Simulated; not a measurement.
# Na2Al2H8, a composed functional: a self-consistent calculation at fixed positions

Program: an electronic-structure code (development build), plane waves with its own PAW datasets. The cell is strained, with displaced atoms. It was generated, and needn't be a real material.

## Input

Lengths are in Å, energies in eV and positions fractional. Keys for the starting density, mixing and convergence are left out.

```yaml
crystal:
  lattice:
    - [-0.001238, 4.827897, 0.001234]
    - [4.821917, -0.001238, -0.050718]
    - [2.465782, 2.411981, -5.295669]
  atoms:
    - { symbol: Na, position: [0.368322, 0.137591, 0.751953] }
    - { symbol: Na, position: [0.616026, 0.875227, 0.248677] }
    - { symbol: Al, position: [0.878914, 0.640175, 0.735294] }
    - { symbol: Al, position: [0.128667, 0.390545, 0.248652] }
    - { symbol: H, position: [0.631697, 0.302151, 0.922321] }
    - { symbol: H, position: [0.810512, 0.451734, 0.410918] }
    - { symbol: H, position: [0.941857, 0.79511, 0.922541] }
    - { symbol: H, position: [0.285884, 0.130655, 0.420407] }
    - { symbol: H, position: [0.368395, 0.697072, 0.082907] }
    - { symbol: H, position: [0.197037, 0.565217, 0.580524] }
    - { symbol: H, position: [0.053606, 0.222199, 0.083675] }
    - { symbol: H, position: [0.724806, 0.862376, 0.584485] }
kpoints:
  mp_grid: { grid: [4, 4, 4], shift: [0.0, 0.5, 0.5] }
magnetization:
  spin_polarized: false
scf:
  occupations: { method: gaussian, width: 0.014 }
  lower_state_search: "off"
hamiltonian:
  pseudopotentials: { kind: paw }
  xc:
    exchange: { pbe: { weight: 1.0, kappa: 1.026, mu: 0.1447 } }
    correlation: { pbe: { weight: 1.0, beta: 0.0301 } }
basis:
  ecutwfc: 420
```

## Result

- Free energy: -4152.8348 eV per cell, -346.0696 eV per atom (its zero depends on the PAW datasets)
- Energy extrapolated to zero smearing: -4152.8348 eV per cell
- Valence electrons: 32
- k-points at the start of the run: 32
- Spin: not polarised

Electrons near each atom are the smooth valence density's integral over a sphere (radii in Å: Na 1.40, Al 1.40, H 0.66). The spheres may overlap, only waves up to 11 Å⁻¹ are summed, and the values aren't ionic charges.

| Atom | Electrons |
|---|---|
| Na 1 | 8.31 |
| Na 2 | 8.32 |
| Al 3 | 2.48 |
| Al 4 | 2.49 |
| H 5 | 0.69 |
| H 6 | 0.72 |
| H 7 | 0.68 |
| H 8 | 0.69 |
| H 9 | 0.73 |
| H 10 | 0.72 |
| H 11 | 0.69 |
| H 12 | 0.74 |

Long-wave Fourier components of the smooth valence density, as the integral over the cell of the density times exp(-iG·r), in electrons:

| h k l | d, Å | Re | Im |
|---|---|---|---|
| 0 0 1 | 5.270 | 0.09 | -0.09 |
| 0 1 1 | 4.420 | 8.59 | -0.41 |
| 1 0 0 | 4.390 | -8.06 | -0.55 |
| 1 0 1 | 4.388 | 7.70 | 0.50 |
| 0 1 0 | 4.350 | 7.69 | -0.16 |
| 1 -1 0 | 3.412 | 0.48 | 0.02 |
| 1 1 1 | 3.411 | -0.70 | 0.05 |
| 1 -1 -1 | 2.884 | -13.8 | -1.22 |
| 1 1 2 | 2.882 | 14.0 | 0.13 |
| 0 1 2 | 2.868 | -6.90 | 0.45 |
| 1 -1 1 | 2.845 | 13.9 | 1.42 |
| 1 1 0 | 2.845 | -13.8 | -0.01 |
| 1 0 -1 | 2.841 | -7.78 | -0.44 |
| 1 0 2 | 2.840 | 7.93 | 0.33 |

This state isn't known to be the ground state.
